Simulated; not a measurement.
# K2Nb2Se8Ag4, a composed functional: a self-consistent calculation at fixed positions

Program: an electronic-structure code (development build), plane waves with its own PAW datasets. The cell is strained, with displaced atoms. It was generated, and needn't be a real material.

## Input

Lengths are in Å, energies in eV and positions fractional. Keys for the starting density, mixing and convergence are left out.

```yaml
crystal:
  lattice:
    - [-7.737111, -0.069643, -0.051755]
    - [0.038064, 0.044698, 5.662715]
    - [0.104605, 9.375421, 2.906034]
  atoms:
    - { symbol: K, position: [0.751578, 0.460444, 0.354761] }
    - { symbol: K, position: [0.240393, 0.825897, 0.643381] }
    - { symbol: Nb, position: [0.744917, 0.988414, 0.78059] }
    - { symbol: Nb, position: [0.251295, 0.775018, 0.218923] }
    - { symbol: Se, position: [0.755618, 0.652189, 0.987597] }
    - { symbol: Se, position: [0.25235, 0.64881, 0.004433] }
    - { symbol: Ag, position: [0.74934, 0.46249, 0.78986] }
    - { symbol: Ag, position: [0.236071, 0.268629, 0.224147] }
    - { symbol: Se, position: [0.009323, 0.250963, 0.779901] }
    - { symbol: Se, position: [0.982961, 0.016223, 0.217695] }
    - { symbol: Se, position: [0.488122, 0.238085, 0.784289] }
    - { symbol: Se, position: [0.509941, 0.033421, 0.21613] }
    - { symbol: Ag, position: [0.993641, 0.898687, 0.005267] }
    - { symbol: Ag, position: [0.506244, 0.929383, 0.001738] }
    - { symbol: Se, position: [0.74571, 0.861367, 0.578931] }
    - { symbol: Se, position: [0.238992, 0.44081, 0.425503] }
kpoints:
  mp_grid: { grid: [3, 4, 2], shift: [0.5, 0.5, 0.5] }
magnetization:
  spin_polarized: false
scf:
  occupations: { method: fermi_dirac }
  lower_state_search: "off"
hamiltonian:
  pseudopotentials: { kind: paw }
  xc: { exchange: { rpbe: 0.39, slater: 0.61 }, correlation: lda }
basis:
  ecutwfc: 420
```

## Result

- Free energy: -85669.7576 eV per cell, -5354.3598 eV per atom (its zero depends on the PAW datasets)
- Energy extrapolated to zero smearing: -85669.7573 eV per cell
- Valence electrons: 248
- k-points at the start of the run: 12
- Spin: not polarised

Electrons near each atom are the smooth valence density's integral over a sphere (radii in Å: K 1.40, Nb 1.40, Se 1.40, Ag 1.40). The spheres may overlap, only waves up to 11 Å⁻¹ are summed, and the values aren't ionic charges.

| Atom | Electrons |
|---|---|
| K 1 | 7.80 |
| K 2 | 7.79 |
| Nb 3 | 11.78 |
| Nb 4 | 11.69 |
| Se 5 | 15.47 |
| Se 6 | 15.30 |
| Ag 7 | 18.50 |
| Ag 8 | 18.42 |
| Se 9 | 15.23 |
| Se 10 | 15.27 |
| Se 11 | 15.36 |
| Se 12 | 15.26 |
| Ag 13 | 18.57 |
| Ag 14 | 18.56 |
| Se 15 | 15.21 |
| Se 16 | 15.24 |

Long-wave Fourier components of the smooth valence density, as its integral over the cell times exp(-iG·r), in electrons:

| h k l | d, Å | Re | Im |
|---|---|---|---|
| 0 0 1 | 9.351 | 53.9 | 0.01 |
| 1 0 0 | 7.736 | 2.48 | 2.05 |
| 1 0 -1 | 6.014 | 52.1 | 5.37 |
| 1 0 1 | 5.909 | -53.9 | 0.71 |
| 0 1 1 | 5.443 | 27.8 | 9.78 |
| 0 1 0 | 5.396 | 26.7 | 8.09 |
| 0 0 2 | 4.676 | -25.6 | 1.66 |
| 1 -1 -1 | 4.489 | -16.6 | -9.05 |
| 1 -1 0 | 4.441 | 9.01 | 7.12 |
| 1 1 1 | 4.414 | 14.2 | -4.17 |
| 1 1 0 | 4.410 | -16.9 | 12.0 |
| 0 1 2 | 4.224 | 17.2 | 33.2 |
| 0 1 -1 | 4.159 | 14.1 | 35.3 |
| 1 0 -2 | 4.034 | 9.99 | 1.69 |

This state isn't known to be the ground state.
